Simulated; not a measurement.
# Ca2Ti2N4, r2SCAN: a self-consistent calculation at fixed positions

Program: an electronic-structure code (development build), plane waves with its own PAW datasets. The cell is strained, with displaced atoms. It was generated, and needn't be a real material.

## Input

Lengths are in Å, energies in eV and positions fractional. Keys for the starting density, mixing and convergence are left out.

```yaml
crystal:
  lattice:
    - [4.03792, 0.007743, -0.000134]
    - [0.007107, 3.666436, 0.053369]
    - [-0.000257, 0.111405, 7.630097]
  atoms:
    - { symbol: Ca, position: [0.253725, 0.750928, 0.860473] }
    - { symbol: Ca, position: [0.736765, 0.257178, 0.16508] }
    - { symbol: Ti, position: [0.272208, 0.780717, 0.429333] }
    - { symbol: Ti, position: [0.737703, 0.264864, 0.567267] }
    - { symbol: "N", position: [0.264319, 0.263117, 0.540637] }
    - { symbol: "N", position: [0.757665, 0.696504, 0.46589] }
    - { symbol: "N", position: [0.21843, 0.772536, 0.160046] }
    - { symbol: "N", position: [0.767682, 0.228399, 0.834463] }
kpoints:
  mp_grid: { grid: [5, 5, 3], shift: [0.5, 0.5, 0.0] }
magnetization:
  spin_polarized: false
scf:
  occupations: { method: fermi_dirac, width: 0.0676 }
  lower_state_search: "off"
hamiltonian:
  pseudopotentials: { kind: paw }
  xc: r2scan
basis:
  ecutwfc: 500
```

## Result

- Free energy: -10202.1901 eV per cell, -1275.2738 eV per atom (its zero depends on the PAW datasets)
- Energy extrapolated to zero smearing: -10202.1900 eV per cell
- Valence electrons: 64
- k-points at the start of the run: 38
- Spin: not polarised

Electrons near each atom are the smooth valence density's integral over a sphere (radii in Å: Ca 1.40, Ti 1.40, N 1.02). The spheres may overlap, only waves up to 11 Å⁻¹ are summed, and the values aren't ionic charges.

| Atom | Electrons |
|---|---|
| Ca 1 | 8.47 |
| Ca 2 | 8.43 |
| Ti 3 | 11.62 |
| Ti 4 | 12.10 |
| N 5 | 5.04 |
| N 6 | 5.14 |
| N 7 | 4.73 |
| N 8 | 4.69 |

Long-wave Fourier components of the smooth valence density, as its integral over the cell times exp(-iG·r), in electrons:

| h k l | d, Å | Re | Im |
|---|---|---|---|
| 0 0 1 | 7.628 | -13.7 | -0.71 |
| 1 0 0 | 4.038 | -1.51 | 0.12 |
| 0 0 2 | 3.814 | 9.95 | 0.55 |
| 0 1 0 | 3.665 | 0.02 | -0.35 |
| 1 0 -1 | 3.569 | 3.49 | -1.30 |
| 1 0 1 | 3.568 | 0.67 | -0.99 |
| 0 1 1 | 3.342 | 6.10 | 0.80 |
| 0 1 -1 | 3.267 | -3.44 | 1.73 |
| 1 0 -2 | 2.773 | -12.7 | -1.25 |
| 1 0 2 | 2.772 | 10.0 | -1.51 |
| 1 1 0 | 2.719 | 23.4 | -2.39 |
| 1 -1 0 | 2.709 | -23.3 | -3.62 |
| 0 1 2 | 2.682 | -17.8 | 2.67 |
| 0 1 -2 | 2.605 | 15.3 | 0.09 |

This state isn't known to be the ground state.
